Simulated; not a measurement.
# Tl2Na2, a composed functional: a self-consistent calculation at fixed positions

Program: an electronic-structure code (development build), plane waves with its own PAW datasets. The cell is a known structure type with other elements put in, at an estimated volume, with no exact symmetry. It was generated, and needn't be a real material.

## Input

Lengths are in Å, energies in eV and positions fractional. Keys for the starting density, mixing and convergence are left out.

```yaml
crystal:
  lattice:
    - [0.01310868, 3.65037395, 3.62019465]
    - [3.63774448, 7.556e-05, 3.63322877]
    - [3.62009324, 3.64575584, 0.0177268]
  atoms:
    - { symbol: Tl, position: [0.520657, 0.505975, 0.494423] }
    - { symbol: Tl, position: [0.764422, 0.754485, 0.740567] }
    - { symbol: Na, position: [0.986609, 0.98228, 0.005391] }
    - { symbol: Na, position: [0.251407, 0.273669, 0.248548] }
kpoints:
  mp_grid: { grid: [4, 4, 4], shift: [0.0, 0.0, 0.0] }
magnetization:
  spin_polarized: false
scf:
  occupations: { method: fermi_dirac, width: 0.0671 }
  lower_state_search: "off"
hamiltonian:
  pseudopotentials: { kind: paw }
  xc:
    exchange: { pbe: { weight: 1.0, kappa: 0.74, mu: 0.2642 } }
    correlation: pbe
basis:
  ecutwfc: 420
```

## Result

- Free energy: -26009.7247 eV per cell, -6502.4312 eV per atom (its zero depends on the PAW datasets)
- Energy extrapolated to zero smearing: -26009.7119 eV per cell
- Valence electrons: 44
- k-points at the start of the run: 36
- Spin: not polarised

Electrons near each atom are the smooth valence density's integral over a sphere (radii in Å: Tl 1.40, Na 1.40). The spheres may overlap, only waves up to 11 Å⁻¹ are summed, and the values aren't ionic charges.

| Atom | Electrons |
|---|---|
| Tl 1 | 11.37 |
| Tl 2 | 11.37 |
| Na 3 | 8.33 |
| Na 4 | 8.33 |

Long-wave Fourier components of the smooth valence density, as its integral over the cell times exp(-iG·r), in electrons:

| h k l | d, Å | Re | Im |
|---|---|---|---|
| 1 1 1 | 4.203 | -1.27 | 0.56 |
| 0 1 0 | 4.203 | -2.69 | 3.06 |
| 1 0 0 | 4.182 | -0.96 | 3.57 |
| 0 0 1 | 4.175 | -2.26 | 1.19 |
| 1 0 1 | 3.648 | -0.04 | -0.17 |
| 0 1 1 | 3.622 | 0.05 | 1.27 |
| 1 1 0 | 3.618 | -0.11 | 2.11 |
| 1 -1 0 | 2.572 | 23.7 | -0.18 |
| 1 2 1 | 2.571 | 23.1 | -1.60 |
| 2 1 1 | 2.570 | 23.2 | -1.78 |
| 1 1 2 | 2.569 | 23.6 | -0.62 |
| 0 1 -1 | 2.567 | 23.5 | -0.98 |
| 1 0 -1 | 2.549 | 23.4 | -1.14 |
| 2 1 2 | 2.199 | 0.79 | 1.01 |

This state isn't known to be the ground state.
